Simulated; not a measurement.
# Ag2KF8, a composed functional: a self-consistent calculation at fixed positions

Program: an electronic-structure code (development build), plane waves with its own PAW datasets. The cell is a crystal's, with a point defect. It was generated, and needn't be a real material.

## Input

Lengths are in Å, energies in eV and positions fractional. Keys for the starting density, mixing and convergence are left out.

```yaml
crystal:
  lattice:
    - [-0.030379, 5.742648, 0.019931]
    - [5.762479, -0.030379, -0.005739]
    - [2.871473, 2.837301, -5.42462]
  atoms:
    - { symbol: Ag, position: [0.511273, 0.996917, 0.003697] }
    - { symbol: Ag, position: [0.017127, 0.509051, 0.985736] }
    - { symbol: K, position: [0.751634, 0.752008, 0.50108] }
    - { symbol: F, position: [0.776856, 0.266684, 0.778428] }
    - { symbol: F, position: [0.278689, 0.441775, 0.76054] }
    - { symbol: F, position: [0.454475, 0.961565, 0.761756] }
    - { symbol: F, position: [0.95954, 0.774053, 0.768047] }
    - { symbol: F, position: [0.725666, 0.541447, 0.230691] }
    - { symbol: F, position: [0.217581, 0.732092, 0.237945] }
    - { symbol: F, position: [0.052797, 0.214573, 0.245021] }
    - { symbol: F, position: [0.541136, 0.032905, 0.24142] }
kpoints:
  mp_grid: { grid: [4, 4, 4], shift: [0.5, 0.5, 0.5] }
magnetization:
  spin_polarized: false
scf:
  occupations: { method: gaussian, width: 0.1438 }
  lower_state_search: "off"
hamiltonian:
  pseudopotentials: { kind: paw }
  xc: { exchange: { pbe: 0.54, b88: 0.46 }, correlation: pbe }
basis:
  ecutwfc: 420
```

## Result

- Free energy: -23200.8608 eV per cell, -2109.1692 eV per atom (its zero depends on the PAW datasets)
- Energy extrapolated to zero smearing: -23200.7967 eV per cell
- Valence electrons: 103
- k-points at the start of the run: 32
- Spin: not polarised

Electrons near each atom are the smooth valence density's integral over a sphere (radii in Å: Ag 1.40, K 1.40, F 0.96). The spheres may overlap, only waves up to 11 Å⁻¹ are summed, and the values aren't ionic charges.

| Atom | Electrons |
|---|---|
| Ag 1 | 19.41 |
| Ag 2 | 19.06 |
| K 3 | 7.89 |
| F 4 | 6.75 |
| F 5 | 6.69 |
| F 6 | 6.67 |
| F 7 | 6.74 |
| F 8 | 6.66 |
| F 9 | 6.69 |
| F 10 | 6.63 |
| F 11 | 6.73 |

Long-wave Fourier components of the smooth valence density, as its integral over the cell times exp(-iG·r), in electrons:

| h k l | d, Å | Re | Im |
|---|---|---|---|
| 0 0 1 | 5.432 | 29.7 | 0.97 |
| 0 1 1 | 5.095 | 0.66 | -7.84 |
| 1 0 0 | 5.091 | 0.20 | 5.79 |
| 0 1 0 | 5.086 | 1.42 | 7.81 |
| 1 0 1 | 5.062 | 0.03 | -4.97 |
| 1 -1 0 | 4.089 | -36.1 | 1.16 |
| 1 1 1 | 4.046 | -37.1 | 1.64 |
| 1 -1 -1 | 3.277 | -32.5 | 1.95 |
| 1 -1 1 | 3.257 | -33.1 | 0.23 |
| 1 1 0 | 3.250 | -33.3 | 2.75 |
| 1 1 2 | 3.239 | -31.3 | 2.19 |
| 1 0 -1 | 3.072 | 0.05 | -5.89 |
| 0 1 2 | 3.069 | 0.43 | 4.28 |
| 0 1 -1 | 3.063 | -1.21 | -2.59 |

This state isn't known to be the ground state.
